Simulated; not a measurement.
# Mn4Ge2O8, PBE +U: a self-consistent calculation at fixed positions

Program: an electronic-structure code (development build), plane waves with its own PAW datasets. The cell matches entry 9000262 of the Crystallography Open Database, at 1.039 times its volume per atom.

## Input

Lengths are in Å, energies in eV and positions fractional. Keys for the starting density, mixing and convergence are left out.

```yaml
crystal:
  lattice:
    - [5.32934454, 0.0, 0.0]
    - [0.0, 9.39269122, 0.0]
    - [0.0, 0.0, 2.99180611]
  atoms:
    - { symbol: Mn, position: [0.0622, 0.3222, 0.5] }
    - { symbol: Mn, position: [0.9378, 0.6778, 0.5] }
    - { symbol: Mn, position: [0.5622, 0.1778, 0.5] }
    - { symbol: Mn, position: [0.4378, 0.8222, 0.5] }
    - { symbol: Ge, position: [0.0, 0.0, 0.0] }
    - { symbol: Ge, position: [0.5, 0.5, 0.0] }
    - { symbol: O, position: [0.2295, 0.0433, 0.5] }
    - { symbol: O, position: [0.7705, 0.9567, 0.5] }
    - { symbol: O, position: [0.7295, 0.4567, 0.5] }
    - { symbol: O, position: [0.2705, 0.5433, 0.5] }
    - { symbol: O, position: [0.3722, 0.3141, 0.0] }
    - { symbol: O, position: [0.6278, 0.6859, 0.0] }
    - { symbol: O, position: [0.8722, 0.1859, 0.0] }
    - { symbol: O, position: [0.1278, 0.8141, 0.0] }
kpoints:
  mp_grid: { grid: [4, 2, 6], shift: [0.5, 0.5, 0.5] }
magnetization:
  spin_polarized: true
scf:
  occupations: { method: fermi_dirac, width: 0.0756 }
hamiltonian:
  pseudopotentials: { kind: paw }
  xc: pbe
  hubbard:
    projectors: all-electron-ortho-atomic
    sites: [{ species: Mn, l: d, u_eff: 5.79 }]
basis:
  ecutwfc: 420
```

## Result

- Free energy: -28721.5184 eV per cell, -2051.5370 eV per atom (its zero depends on the PAW datasets)
- Energy extrapolated to zero smearing: -28721.5184 eV per cell
- Valence electrons: 136
- k-points at the start of the run: 24 (the crystal's symmetry wasn't imposed)
- Spin: collinear
- Total spin moment of the cell: about 0.0 μB

Electrons near each atom are the smooth valence density's integral over a sphere (radii in Å: Mn 1.40, Ge 1.40, O 0.95). The spheres may overlap, only waves up to 11 Å⁻¹ are summed, and the values aren't ionic charges. The spin moments are the program's own, from other spheres that don't overlap.

| Atom | Electrons | Spin moment, μB |
|---|---|---|
| Mn 1 | 14.06 | -4.25 |
| Mn 2 | 14.06 | -4.25 |
| Mn 3 | 14.06 | 4.25 |
| Mn 4 | 14.06 | 4.25 |
| Ge 5 | 14.13 | 0.00 |
| Ge 6 | 14.13 | 0.00 |
| O 7 | 5.73 | 0.02 |
| O 8 | 5.73 | 0.02 |
| O 9 | 5.73 | -0.02 |
| O 10 | 5.73 | -0.02 |
| O 11 | 5.75 | 0.00 |
| O 12 | 5.75 | 0.00 |
| O 13 | 5.75 | 0.00 |
| O 14 | 5.75 | 0.00 |

Long-wave Fourier components of the smooth valence density, as the integral over the cell of the density times exp(-iG·r), in electrons:

| h k l | d, Å | Re | Im |
|---|---|---|---|
| 0 2 0 | 4.696 | -4.36 | 0.00 |
| 1 1 0 | 4.635 | 11.4 | 0.00 |
| 1 -1 0 | 4.635 | 11.4 | 0.00 |
| 1 2 0 | 3.523 | 13.6 | 0.00 |
| 1 -2 0 | 3.523 | -13.6 | 0.00 |
| 0 0 1 | 2.992 | -22.3 | 0.00 |
| 1 3 0 | 2.700 | 43.4 | 0.00 |
| 1 -3 0 | 2.700 | 43.4 | 0.00 |
| 2 0 0 | 2.665 | 28.3 | 0.00 |
| 2 1 0 | 2.563 | -9.95 | 0.00 |
| 2 -1 0 | 2.563 | 9.95 | 0.00 |
| 0 2 1 | 2.523 | 15.4 | 0.00 |
| 0 2 -1 | 2.523 | 15.4 | 0.00 |
| 1 1 1 | 2.514 | 34.5 | 0.00 |

This state isn't known to be the ground state.
